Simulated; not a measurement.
# O3PbTi, a composed functional: a self-consistent calculation at fixed positions

Program: an electronic-structure code (development build), plane waves with its own PAW datasets. The cell is strained, with displaced atoms. It was generated, and needn't be a real material.

## Input

Lengths are in Å, energies in eV and positions fractional. Keys for the starting density, mixing and convergence are left out.

```yaml
crystal:
  lattice:
    - [3.8764399, -0.00412322, -0.00566157]
    - [-0.00412322, 3.88064277, -0.00592586]
    - [-0.00599643, -0.00627635, 4.10027579]
  atoms:
    - { symbol: O, position: [0.5040174, 0.00149766, 0.62036347] }
    - { symbol: O, position: [0.00488097, 0.50731813, 0.61897524] }
    - { symbol: O, position: [0.49284924, 0.50375449, 0.1492771] }
    - { symbol: Pb, position: [0.00139469, 0.00534714, 0.0011693] }
    - { symbol: Ti, position: [0.49938903, 0.50788073, 0.51978327], spin: 1.0 }
kpoints:
  mp_grid: { grid: [3, 3, 3], shift: [0, 0, 0] }
magnetization:
  spin_polarized: true
scf:
  occupations: { method: fermi_dirac, width: 0.0301 }
hamiltonian:
  pseudopotentials: { kind: paw }
  xc:
    exchange: pbe
    correlation: pbe
    exx: { coeff: 0.259, omega: 0.279 }
basis:
  ecutwfc: 420
```

## Result

The hybrid ran on the mesh above. Its free energy and density were then corrected to a 5×5×5 mesh, by adding the change that a PBE run showed between the two meshes.

- Free energy: -16114.0225 eV per cell, -3222.8045 eV per atom (its zero depends on the PAW datasets)
- Valence electrons: 44
- k-points at the start of the run: 14
- Spin: collinear, with every site's spin moment under 0.01 μB

Electrons near each atom are the smooth valence density's integral over a sphere (radii in Å: O 0.95, Pb 1.40, Ti 1.40). The spheres may overlap, only waves up to 11 Å⁻¹ are summed, and the values aren't ionic charges.

| Atom | Electrons |
|---|---|
| O 1 | 5.77 |
| O 2 | 5.77 |
| O 3 | 6.01 |
| Pb 4 | 11.83 |
| Ti 5 | 13.06 |

Long-wave Fourier components of the smooth valence density, as the integral over the cell of the density times exp(-iG·r), in electrons:

| h k l | d, Å | Re | Im |
|---|---|---|---|
| 0 0 1 | 4.100 | -3.72 | 3.92 |
| 0 1 0 | 3.881 | -4.31 | 0.42 |
| 1 0 0 | 3.876 | -4.32 | -0.38 |
| 0 1 -1 | 2.823 | 11.3 | -3.23 |
| 1 0 -1 | 2.821 | 11.3 | -2.67 |
| 0 1 1 | 2.814 | 11.1 | 1.97 |
| 1 0 1 | 2.813 | 11.0 | 2.41 |
| 1 -1 0 | 2.745 | 9.15 | 0.83 |
| 1 1 0 | 2.740 | 9.15 | -0.03 |
| 1 1 -1 | 2.282 | 7.35 | 7.04 |
| 1 -1 1 | 2.281 | 7.33 | -7.28 |
| 1 -1 -1 | 2.281 | 7.01 | 7.23 |
| 1 1 1 | 2.273 | 6.94 | -7.44 |
| 0 0 2 | 2.050 | 8.63 | -10.7 |

This state isn't known to be the ground state. A hybrid can settle in a wrong state on a partly filled d or f shell, so these values are doubtful.
